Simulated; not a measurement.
# F2O2KAm, a composed functional: a self-consistent calculation at fixed positions

Program: an electronic-structure code (development build), plane waves with its own PAW datasets. The cell matches entry 4124620 of the Crystallography Open Database, at 1.011 times its volume per atom.

## Input

Lengths are in Å, energies in eV and positions fractional. Keys for the starting density, mixing and convergence are left out.

```yaml
crystal:
  lattice:
    - [1.317282, -4.024271, 0.0]
    - [0.0, 2.227729, -3.601003]
    - [5.488407, 4.024271, 0.0]
  atoms:
    - { symbol: F, position: [0.356, 0.644, 0.068], spin: 0.0 }
    - { symbol: F, position: [0.644, 0.356, 0.932], spin: 0.0 }
    - { symbol: O, position: [0.102, 0.898, 0.306], spin: 0.0 }
    - { symbol: O, position: [0.898, 0.102, 0.694], spin: 0.0 }
    - { symbol: K, position: [0.5, 0.5, 0.5], spin: 0.0 }
    - { symbol: Am, position: [0.0, 0.0, 0.0], spin: 6.0 }
kpoints:
  mp_grid: { grid: [5, 5, 3], shift: [0, 0, 0] }
magnetization:
  spin_polarized: true
scf:
  occupations: { method: fermi_dirac }
hamiltonian:
  pseudopotentials: { kind: paw }
  xc: { preset: r2scan0, exx: 0.148 }
basis:
  ecutwfc: 500
```

## Result

- Free energy: -19920.7953 eV per cell, -3320.1326 eV per atom (its zero depends on the PAW datasets)
- Energy extrapolated to zero smearing: -19920.7953 eV per cell
- Valence electrons: 52
- k-points at the start of the run: 24
- Spin: collinear
- Total spin moment of the cell: about 4.0 μB

Electrons near each atom are the smooth valence density's integral over a sphere (radii in Å: F 0.96, O 0.95, K 1.40, Am 1.40). The spheres may overlap, only waves up to 11 Å⁻¹ are summed, and the values aren't ionic charges. The spin moments are the program's own, from other spheres that don't overlap.

| Atom | Electrons | Spin moment, μB |
|---|---|---|
| F 1 | 6.76 | 0.01 |
| F 2 | 6.76 | 0.01 |
| O 3 | 5.65 | -0.43 |
| O 4 | 5.65 | -0.43 |
| K 5 | 7.86 | -0.01 |
| Am 6 | 14.64 | 4.04 |

Long-wave Fourier components of the smooth valence density, as the integral over the cell of the density times exp(-iG·r), in electrons:

| h k l | d, Å | Re | Im |
|---|---|---|---|
| 0 0 1 | 6.351 | 14.6 | 0.00 |
| 0 1 0 | 3.601 | 4.78 | 0.00 |
| 1 0 0 | 3.601 | 4.78 | 0.00 |
| 1 -1 -1 | 3.601 | 4.78 | 0.00 |
| 1 0 -1 | 3.422 | 15.3 | 0.00 |
| 0 1 1 | 3.422 | 15.3 | 0.00 |
| 1 -1 0 | 3.422 | 15.3 | 0.00 |
| 0 0 2 | 3.176 | 14.6 | 0.00 |
| 0 1 -1 | 2.906 | -3.95 | 0.00 |
| 1 -1 -2 | 2.906 | -3.95 | 0.00 |
| 1 0 1 | 2.906 | -3.95 | 0.00 |
| 0 1 2 | 2.642 | -3.41 | 0.00 |
| 1 0 -2 | 2.642 | -3.41 | 0.00 |
| 1 -1 1 | 2.642 | -3.42 | 0.00 |

This state isn't known to be the ground state. An open f shell has many self-consistent states, and a run often ends in a higher one.
